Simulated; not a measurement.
# Zr4As4S2, r2SCAN: a self-consistent calculation at fixed positions

Program: an electronic-structure code (development build), plane waves with its own PAW datasets. The cell is a known structure type with other elements put in, at an estimated volume. It was generated, and needn't be a real material.

## Input

Lengths are in Å, energies in eV and positions fractional. Keys for the starting density, mixing and convergence are left out.

```yaml
crystal:
  lattice:
    - [3.980531, 0.0, 0.0]
    - [-1.990265, 3.447243, 0.0]
    - [0.0, 0.0, 14.129726]
  atoms:
    - { symbol: Zr, position: [0.3333, 0.6667, 0.8975] }
    - { symbol: Zr, position: [0.6666, 0.3333, 0.3975] }
    - { symbol: Zr, position: [0.3333, 0.6667, 0.6025] }
    - { symbol: Zr, position: [0.6667, 0.3334, 0.1025] }
    - { symbol: As, position: [0.3333, 0.6667, 0.0809] }
    - { symbol: As, position: [0.6666, 0.3333, 0.5809] }
    - { symbol: As, position: [0.3333, 0.6667, 0.4191] }
    - { symbol: As, position: [0.6667, 0.3334, 0.9191] }
    - { symbol: S, position: [0.0, 0.0, 0.25] }
    - { symbol: S, position: [0.0, 0.0, 0.75] }
kpoints:
  mp_grid: { grid: [5, 5, 2], shift: [0.0, 0.0, 0.5] }
magnetization:
  spin_polarized: false
scf:
  occupations: { method: methfessel_paxton, width: 0.025 }
  lower_state_search: "off"
hamiltonian:
  pseudopotentials: { kind: paw }
  xc: r2scan
basis:
  ecutwfc: 500
```

## Result

- Free energy: -38051.2056 eV per cell, -3805.1206 eV per atom (its zero depends on the PAW datasets)
- Energy extrapolated to zero smearing: -38051.2054 eV per cell
- Valence electrons: 120
- k-points at the start of the run: 15
- Spin: not polarised

Electrons near each atom are the smooth valence density's integral over a sphere (radii in Å: Zr 1.40, As 1.40, S 1.32). The spheres may overlap, only waves up to 11 Å⁻¹ are summed, and the values aren't ionic charges.

| Atom | Electrons |
|---|---|
| Zr 1 | 10.54 |
| Zr 2 | 10.54 |
| Zr 3 | 10.54 |
| Zr 4 | 10.54 |
| As 5 | 15.03 |
| As 6 | 15.03 |
| As 7 | 15.03 |
| As 8 | 15.03 |
| S 9 | 5.22 |
| S 10 | 5.22 |

Long-wave Fourier components of the smooth valence density, as its integral over the cell times exp(-iG·r), in electrons:

| h k l | d, Å | Re | Im |
|---|---|---|---|
| 0 0 2 | 7.065 | 30.1 | 0.00 |
| 0 0 4 | 3.532 | -36.7 | 0.00 |
| 1 0 0 | 3.447 | -29.3 | -0.01 |
| 0 1 0 | 3.447 | -29.3 | 0.01 |
| 1 -1 0 | 3.447 | -29.3 | -0.01 |
| 1 0 1 | 3.349 | -4.64 | 0.00 |
| 1 0 -1 | 3.349 | 4.65 | 0.01 |
| 0 1 1 | 3.349 | 4.64 | 0.00 |
| 0 1 -1 | 3.349 | -4.65 | 0.01 |
| 1 -1 1 | 3.349 | 4.64 | 0.00 |
| 1 -1 -1 | 3.349 | -4.64 | 0.00 |
| 1 0 2 | 3.098 | -20.1 | 0.00 |
| 1 0 -2 | 3.098 | -20.1 | 0.00 |
| 0 1 2 | 3.098 | -20.1 | 0.00 |

This state isn't known to be the ground state.
